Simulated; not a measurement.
# LaPb3, PBE: a self-consistent calculation at fixed positions

Program: an electronic-structure code (development build), plane waves with its own PAW datasets. The cell is strained, with displaced atoms. It was generated, and needn't be a real material.

## Input

Lengths are in Å, energies in eV and positions fractional. Keys for the starting density, mixing and convergence are left out.

```yaml
crystal:
  lattice:
    - [5.032605, 0.006616, 0.002725]
    - [0.006616, 5.030145, 0.017325]
    - [0.002725, 0.017325, 5.037718]
  atoms:
    - { symbol: La, position: [0.030745, 0.995897, 0.013965] }
    - { symbol: Pb, position: [0.00664, 0.494041, 0.492307] }
    - { symbol: Pb, position: [0.471825, 0.969878, 0.468503] }
    - { symbol: Pb, position: [0.536703, 0.504526, 0.978666] }
kpoints:
  mp_grid: { grid: [4, 4, 4], shift: [0.0, 0.0, 0.0] }
magnetization:
  spin_polarized: false
scf:
  occupations: { method: fermi_dirac }
  lower_state_search: "off"
hamiltonian:
  pseudopotentials: { kind: paw }
  xc: pbe
basis:
  ecutwfc: 420
```

## Result

- Free energy: -41970.8698 eV per cell, -10492.7175 eV per atom (its zero depends on the PAW datasets)
- Energy extrapolated to zero smearing: -41970.8214 eV per cell
- Valence electrons: 53
- k-points at the start of the run: 36
- Spin: not polarised

Electrons near each atom are the smooth valence density's integral over a sphere (radii in Å: La 1.40, Pb 1.40). The spheres may overlap, only waves up to 11 Å⁻¹ are summed, and the values aren't ionic charges.

| Atom | Electrons |
|---|---|
| La 1 | 8.19 |
| Pb 2 | 12.02 |
| Pb 3 | 12.03 |
| Pb 4 | 12.01 |

Long-wave Fourier components of the smooth valence density, as its integral over the cell times exp(-iG·r), in electrons:

| h k l | d, Å | Re | Im |
|---|---|---|---|
| 0 0 1 | 5.038 | -3.50 | -1.87 |
| 1 0 0 | 5.033 | -3.29 | -1.30 |
| 0 1 0 | 5.030 | -3.78 | 2.14 |
| 0 1 1 | 3.572 | -3.04 | -3.82 |
| 1 1 0 | 3.562 | -3.49 | -6.20 |
| 1 0 1 | 3.562 | -4.50 | 2.56 |
| 1 0 -1 | 3.558 | -3.11 | 3.20 |
| 1 -1 0 | 3.553 | -3.99 | -2.08 |
| 0 1 -1 | 3.547 | -3.63 | 1.99 |
| 1 1 1 | 2.916 | 24.1 | 2.33 |
| 1 -1 -1 | 2.909 | 24.7 | -5.30 |
| 1 1 -1 | 2.901 | 24.6 | -2.22 |
| 1 -1 1 | 2.898 | 24.9 | -0.51 |
| 0 0 2 | 2.519 | 20.2 | 4.03 |

This state isn't known to be the ground state.
